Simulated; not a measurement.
# MnSnIr, a composed functional: a self-consistent calculation at fixed positions

Program: an electronic-structure code (development build), plane waves with its own PAW datasets. The cell is strained, with displaced atoms. It was generated, and needn't be a real material.

## Input

Lengths are in Å, energies in eV and positions fractional. Keys for the starting density, mixing and convergence are left out.

```yaml
crystal:
  lattice:
    - [-0.057492, 3.104781, 3.231198]
    - [3.208539, -0.025736, 3.199442]
    - [3.160864, 3.025349, 0.021939]
  atoms:
    - { symbol: Mn, position: [0.947169, 0.985684, 0.014794], spin: 4.5 }
    - { symbol: Sn, position: [0.248334, 0.244965, 0.313592] }
    - { symbol: Ir, position: [0.569334, 0.547421, 0.459454], spin: 1.0 }
kpoints:
  mp_grid: { grid: [3, 3, 3], shift: [0, 0, 0] }
magnetization:
  spin_polarized: true
scf:
  occupations: { method: fermi_dirac }
hamiltonian:
  pseudopotentials: { kind: paw }
  xc:
    exchange: pbe
    correlation: pbe
    exx: { coeff: 0.315, omega: 0.165 }
basis:
  ecutwfc: 420
```

## Result

The hybrid ran on the mesh above. Its free energy and density were then corrected to a 5×5×5 mesh, by adding the change that a PBE run showed between the two meshes.

- Free energy: -21864.0837 eV per cell, -7288.0279 eV per atom (its zero depends on the PAW datasets)
- Valence electrons: 46
- k-points at the start of the run: 14
- Spin: collinear
- Total spin moment of the cell: about 4.5 μB

Electrons near each atom are the smooth valence density's integral over a sphere (radii in Å: Mn 1.40, Sn 1.40, Ir 1.40). The spheres may overlap, only waves up to 11 Å⁻¹ are summed, and the values aren't ionic charges. The spin moments are the program's own, from other spheres that don't overlap.

| Atom | Electrons | Spin moment, μB |
|---|---|---|
| Mn 1 | 14.05 | 4.32 |
| Sn 2 | 12.54 | -0.04 |
| Ir 3 | 16.00 | 0.35 |

Long-wave Fourier components of the smooth valence density, as the integral over the cell of the density times exp(-iG·r), in electrons:

| h k l | d, Å | Re | Im |
|---|---|---|---|
| 1 0 0 | 3.719 | 0.13 | -0.63 |
| 0 1 0 | 3.669 | 0.35 | -4.88 |
| 1 1 1 | 3.628 | 3.63 | 17.9 |
| 0 0 1 | 3.594 | -3.68 | -12.6 |
| 0 1 1 | 3.212 | 13.3 | 2.63 |
| 1 1 0 | 3.204 | 8.97 | -3.13 |
| 1 0 1 | 3.076 | 12.5 | 3.82 |
| 1 0 -1 | 2.271 | 18.7 | 1.46 |
| 1 2 1 | 2.265 | 18.5 | -3.41 |
| 1 -1 0 | 2.260 | 21.1 | 0.93 |
| 2 1 1 | 2.238 | 16.4 | -2.34 |
| 0 1 -1 | 2.200 | 19.1 | 0.46 |
| 1 1 2 | 2.186 | 18.7 | -3.60 |
| 1 -1 -1 | 1.952 | 0.10 | 9.16 |

This state isn't known to be the ground state. The atoms' spin moments are those before the correction to the finer mesh.
